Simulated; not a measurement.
# Te2Tm6Fe, r2SCAN: a self-consistent calculation at fixed positions

Program: an electronic-structure code (development build), plane waves with its own PAW datasets. The cell is a known structure type with other elements put in, at an estimated volume. It was generated, and needn't be a real material.

## Input

Lengths are in Å, energies in eV and positions fractional. Keys for the starting density, mixing and convergence are left out.

```yaml
crystal:
  lattice:
    - [7.974882, 0.0, 0.0]
    - [-3.987441, 6.906455, 0.0]
    - [0.0, 0.0, 3.883543]
  atoms:
    - { symbol: Te, position: [0.3333, 0.6667, 0.0] }
    - { symbol: Te, position: [0.6667, 0.3333, 0.0] }
    - { symbol: Tm, position: [0.6011, 0.0, 0.5] }
    - { symbol: Tm, position: [0.3989, 0.3989, 0.5] }
    - { symbol: Tm, position: [0.0, 0.6011, 0.5] }
    - { symbol: Fe, position: [0.0, 0.0, 0.5] }
    - { symbol: Tm, position: [0.2385, 0.0, 0.0] }
    - { symbol: Tm, position: [0.7615, 0.7615, 0.0] }
    - { symbol: Tm, position: [0.0, 0.2385, 0.0] }
kpoints:
  mp_grid: { grid: [3, 3, 5], shift: [0.0, 0.0, 0.5] }
magnetization:
  spin_polarized: false
scf:
  occupations: { method: gaussian, width: 0.2245 }
  lower_state_search: standard
hamiltonian:
  pseudopotentials: { kind: paw }
  xc: r2scan
basis:
  ecutwfc: 500
```

## Result

- Free energy: -96012.2172 eV per cell, -10668.0241 eV per atom (its zero depends on the PAW datasets)
- Energy extrapolated to zero smearing: -96011.5278 eV per cell
- Valence electrons: 186
- k-points at the start of the run: 12
- Spin: not polarised

Electrons near each atom are the smooth valence density's integral over a sphere (radii in Å: Te 1.40, Tm 1.40, Fe 1.40). The spheres may overlap, only waves up to 11 Å⁻¹ are summed, and the values aren't ionic charges.

| Atom | Electrons |
|---|---|
| Te 1 | 14.41 |
| Te 2 | 14.41 |
| Tm 3 | 20.95 |
| Tm 4 | 20.95 |
| Tm 5 | 20.95 |
| Fe 6 | 15.79 |
| Tm 7 | 21.05 |
| Tm 8 | 21.05 |
| Tm 9 | 21.05 |

Long-wave Fourier components of the smooth valence density, as its integral over the cell times exp(-iG·r), in electrons:

| h k l | d, Å | Re | Im |
|---|---|---|---|
| 1 0 0 | 6.907 | 12.1 | 0.00 |
| 0 1 0 | 6.907 | 12.1 | 0.00 |
| 1 -1 0 | 6.907 | 12.1 | 0.00 |
| 1 1 0 | 3.987 | -2.77 | 5.29 |
| 2 -1 0 | 3.987 | -2.76 | -5.28 |
| 1 -2 0 | 3.987 | -2.76 | 5.28 |
| 0 0 1 | 3.884 | 9.58 | 0.00 |
| 2 0 0 | 3.453 | 12.2 | 0.00 |
| 0 2 0 | 3.453 | 12.2 | 0.00 |
| 2 -2 0 | 3.453 | 12.2 | 0.00 |
| 1 0 1 | 3.385 | 6.84 | 0.00 |
| 1 0 -1 | 3.385 | 6.84 | 0.00 |
| 0 1 1 | 3.385 | 6.84 | 0.00 |
| 0 1 -1 | 3.385 | 6.84 | 0.00 |

This state isn't known to be the ground state.
